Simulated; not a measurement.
# Tb4Ni4Ga4, LDA: a self-consistent calculation at fixed positions

Program: an electronic-structure code (development build), plane waves with its own PAW datasets. The cell is a known structure type with other elements put in, then strained and with its atoms displaced. It was generated, and needn't be a real material.

## Input

Lengths are in Å, energies in eV and positions fractional. Keys for the starting density, mixing and convergence are left out.

```yaml
crystal:
  lattice:
    - [6.274154, -0.14678, -0.073193]
    - [-0.093754, 4.264064, 0.083809]
    - [-0.080994, 0.145194, 7.201806]
  atoms:
    - { symbol: Tb, position: [0.966473, 0.223321, 0.682844] }
    - { symbol: Tb, position: [0.528183, 0.804946, 0.183504] }
    - { symbol: Tb, position: [0.483662, 0.197048, 0.789247] }
    - { symbol: Tb, position: [0.053707, 0.7843, 0.343569] }
    - { symbol: Ni, position: [0.18946, 0.295307, 0.113713] }
    - { symbol: Ni, position: [0.303039, 0.703473, 0.600584] }
    - { symbol: Ni, position: [0.707999, 0.274189, 0.406924] }
    - { symbol: Ni, position: [0.79095, 0.816007, 0.898582] }
    - { symbol: Ga, position: [0.332384, 0.265402, 0.427049] }
    - { symbol: Ga, position: [0.187342, 0.773582, 0.892632] }
    - { symbol: Ga, position: [0.81638, 0.26261, 0.079335] }
    - { symbol: Ga, position: [0.646952, 0.742347, 0.593886] }
kpoints:
  mp_grid: { grid: [3, 4, 3], shift: [0.0, 0.0, 0.5] }
magnetization:
  spin_polarized: false
scf:
  occupations: { method: gaussian, width: 0.0233 }
  lower_state_search: "off"
hamiltonian:
  pseudopotentials: { kind: paw }
  xc: lda
basis:
  ecutwfc: 420
```

## Result

- Free energy: -76841.3635 eV per cell, -6403.4470 eV per atom (its zero depends on the PAW datasets)
- Energy extrapolated to zero smearing: -76841.3366 eV per cell
- Valence electrons: 200
- k-points at the start of the run: 19
- Spin: not polarised

Electrons near each atom are the smooth valence density's integral over a sphere (radii in Å: Tb 1.40, Ni 1.38, Ga 1.40). The spheres may overlap, only waves up to 11 Å⁻¹ are summed, and the values aren't ionic charges.

| Atom | Electrons |
|---|---|
| Tb 1 | 17.22 |
| Tb 2 | 17.11 |
| Tb 3 | 17.27 |
| Tb 4 | 17.16 |
| Ni 5 | 17.74 |
| Ni 6 | 18.29 |
| Ni 7 | 17.91 |
| Ni 8 | 17.96 |
| Ga 9 | 12.57 |
| Ga 10 | 12.39 |
| Ga 11 | 12.39 |
| Ga 12 | 12.63 |

Long-wave Fourier components of the smooth valence density, as its integral over the cell times exp(-iG·r), in electrons:

| h k l | d, Å | Re | Im |
|---|---|---|---|
| 0 0 1 | 7.196 | -7.62 | 5.13 |
| 1 0 0 | 6.268 | -3.99 | -0.78 |
| 1 0 -1 | 4.778 | 11.9 | 7.37 |
| 1 0 1 | 4.677 | 6.77 | 2.49 |
| 0 1 0 | 4.258 | 9.49 | -1.47 |
| 0 1 1 | 3.729 | 0.97 | 7.02 |
| 0 1 -1 | 3.604 | 17.6 | -5.56 |
| 0 0 2 | 3.598 | -0.36 | -2.18 |
| 1 -1 0 | 3.598 | -7.35 | 14.1 |
| 1 1 0 | 3.451 | 5.36 | 5.29 |
| 1 -1 -1 | 3.278 | 13.2 | 7.21 |
| 1 -1 1 | 3.161 | 8.14 | 9.13 |
| 1 0 -2 | 3.150 | 17.2 | -2.43 |
| 1 1 1 | 3.136 | -28.0 | 4.15 |

This state isn't known to be the ground state.
